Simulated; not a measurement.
# Na5ReO6, r2SCAN: a self-consistent calculation at fixed positions

Program: an electronic-structure code (development build), plane waves with its own PAW datasets. The cell is a slab in vacuum. It was generated, and needn't be a real material.

## Input

Lengths are in Å, energies in eV and positions fractional. Keys for the starting density, mixing and convergence are left out.

```yaml
crystal:
  lattice:
    - [8.023819, 0.0, 0.0]
    - [-0.596507, 4.995098, 0.0]
    - [0.0, 0.0, 12.071266]
  atoms:
    - { symbol: Na, position: [0.927391, 0.404091, 0.044664] }
    - { symbol: Na, position: [0.776094, 0.828632, 0.128047] }
    - { symbol: Na, position: [0.254345, 0.328047, 0.128249] }
    - { symbol: Na, position: [0.424678, 0.889714, 0.044722] }
    - { symbol: Na, position: [0.15799, 0.771482, 0.20493] }
    - { symbol: Re, position: [0.618708, 0.277632, 0.217883] }
    - { symbol: O, position: [0.038904, 0.069746, 0.106443] }
    - { symbol: O, position: [0.537556, 0.523667, 0.146598] }
    - { symbol: O, position: [0.647439, 0.185198, 0.06894] }
    - { symbol: O, position: [0.149476, 0.688111, 0.033054] }
    - { symbol: O, position: [0.429323, 0.087321, 0.200416] }
    - { symbol: O, position: [0.822342, 0.469501, 0.200984] }
kpoints:
  mp_grid: { grid: [3, 4, 1], shift: [0.0, 0.5, 0.0] }
magnetization:
  spin_polarized: false
scf:
  occupations: { method: fermi_dirac }
  lower_state_search: "off"
hamiltonian:
  pseudopotentials: { kind: paw }
  xc: r2scan
basis:
  ecutwfc: 500
```

## Result

- Free energy: -21729.1535 eV per cell, -1810.7628 eV per atom (its zero depends on the PAW datasets)
- Energy extrapolated to zero smearing: -21729.0290 eV per cell
- Valence electrons: 96
- k-points at the start of the run: 6
- Spin: not polarised

Electrons near each atom are the smooth valence density's integral over a sphere (radii in Å: Na 1.40, Re 1.40, O 0.95). The spheres may overlap, only waves up to 11 Å⁻¹ are summed, and the values aren't ionic charges.

| Atom | Electrons |
|---|---|
| Na 1 | 8.67 |
| Na 2 | 8.60 |
| Na 3 | 8.65 |
| Na 4 | 8.51 |
| Na 5 | 8.47 |
| Re 6 | 15.44 |
| O 7 | 5.50 |
| O 8 | 5.88 |
| O 9 | 5.72 |
| O 10 | 5.48 |
| O 11 | 5.90 |
| O 12 | 5.78 |

Long-wave Fourier components of the smooth valence density, as its integral over the cell times exp(-iG·r), in electrons:

| h k l | d, Å | Re | Im |
|---|---|---|---|
| 0 0 1 | 12.071 | 57.6 | -63.2 |
| 1 0 0 | 7.967 | -6.51 | 4.39 |
| 1 0 1 | 6.649 | 6.49 | 7.92 |
| 1 0 -1 | 6.649 | -4.83 | -8.70 |
| 0 0 2 | 6.036 | -5.53 | -58.8 |
| 0 1 0 | 4.995 | -2.25 | -8.53 |
| 1 0 2 | 4.811 | 12.1 | -3.26 |
| 1 0 -2 | 4.811 | 7.40 | -8.24 |
| 0 1 1 | 4.615 | -8.90 | 0.69 |
| 0 1 -1 | 4.615 | 8.83 | -3.90 |
| 1 -1 0 | 4.478 | -18.7 | -16.3 |
| 1 -1 1 | 4.198 | -28.8 | 5.71 |
| 1 -1 -1 | 4.198 | 5.48 | -7.70 |
| 0 0 3 | 4.024 | -22.5 | -16.4 |

This state isn't known to be the ground state.
